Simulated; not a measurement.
# Tm4As4Te4, a composed functional: a self-consistent calculation at fixed positions

Program: an electronic-structure code (development build), plane waves with its own PAW datasets. The cell is disordered. It was generated, and needn't be a real material.

## Input

Lengths are in Å, energies in eV and positions fractional. Keys for the starting density, mixing and convergence are left out.

```yaml
crystal:
  lattice:
    - [6.370189, 0.907199, -0.121003]
    - [-0.048166, 6.915337, -1.515798]
    - [-0.386407, -0.492214, 7.008803]
  atoms:
    - { symbol: Tm, position: [0.038459, 0.597353, 0.536845] }
    - { symbol: Tm, position: [0.669929, 0.45889, 0.160271] }
    - { symbol: Tm, position: [0.811594, 0.175321, 0.512652] }
    - { symbol: Tm, position: [0.51664, 0.768908, 0.601505] }
    - { symbol: As, position: [0.853677, 0.7175, 0.936694] }
    - { symbol: As, position: [0.755096, 0.06217, 0.884971] }
    - { symbol: As, position: [0.1428, 0.984042, 0.824349] }
    - { symbol: As, position: [0.253987, 0.036009, 0.386663] }
    - { symbol: Te, position: [0.356815, 0.333565, 0.797814] }
    - { symbol: Te, position: [0.21487, 0.671264, 0.145045] }
    - { symbol: Te, position: [0.477826, 0.921227, 0.06059] }
    - { symbol: Te, position: [0.191484, 0.280876, 0.152218] }
kpoints:
  mp_grid: { grid: [3, 3, 3], shift: [0.0, 0.0, 0.0] }
magnetization:
  spin_polarized: false
scf:
  occupations: { method: methfessel_paxton, width: 0.08 }
  lower_state_search: "off"
hamiltonian:
  pseudopotentials: { kind: paw }
  xc: { exchange: { pbe: 0.11, rpbe: 0.89 }, correlation: lda }
basis:
  ecutwfc: 420
```

## Result

- Free energy: -99787.2487 eV per cell, -8315.6041 eV per atom (its zero depends on the PAW datasets)
- Energy extrapolated to zero smearing: -99787.2625 eV per cell
- Valence electrons: 216
- k-points at the start of the run: 14
- Spin: not polarised

Electrons near each atom are the smooth valence density's integral over a sphere (radii in Å: Tm 1.40, As 1.40, Te 1.40). The spheres may overlap, only waves up to 11 Å⁻¹ are summed, and the values aren't ionic charges.

| Atom | Electrons |
|---|---|
| Tm 1 | 20.95 |
| Tm 2 | 20.95 |
| Tm 3 | 20.86 |
| Tm 4 | 20.96 |
| As 5 | 14.19 |
| As 6 | 14.23 |
| As 7 | 14.20 |
| As 8 | 14.19 |
| Te 9 | 14.22 |
| Te 10 | 14.36 |
| Te 11 | 14.36 |
| Te 12 | 14.34 |

Long-wave Fourier components of the smooth valence density, as its integral over the cell times exp(-iG·r), in electrons:

| h k l | d, Å | Re | Im |
|---|---|---|---|
| 0 1 0 | 6.747 | 7.28 | 8.34 |
| 0 0 1 | 6.745 | 5.94 | 4.51 |
| 1 0 0 | 6.370 | -0.33 | -4.79 |
| 0 1 -1 | 5.597 | 11.3 | -20.6 |
| 1 1 0 | 4.928 | -2.79 | -10.7 |
| 1 0 -1 | 4.745 | -4.07 | -3.86 |
| 1 0 1 | 4.525 | -22.5 | 2.11 |
| 1 1 -1 | 4.520 | 14.2 | 15.3 |
| 1 -1 0 | 4.383 | -13.4 | 0.00 |
| 0 1 1 | 4.227 | -8.97 | 20.6 |
| 1 -1 1 | 3.946 | 10.9 | -6.58 |
| 1 1 1 | 3.595 | -27.5 | 5.96 |
| 1 -1 -1 | 3.454 | 43.0 | -27.5 |
| 0 2 -1 | 3.414 | 11.8 | 44.9 |

This state isn't known to be the ground state.
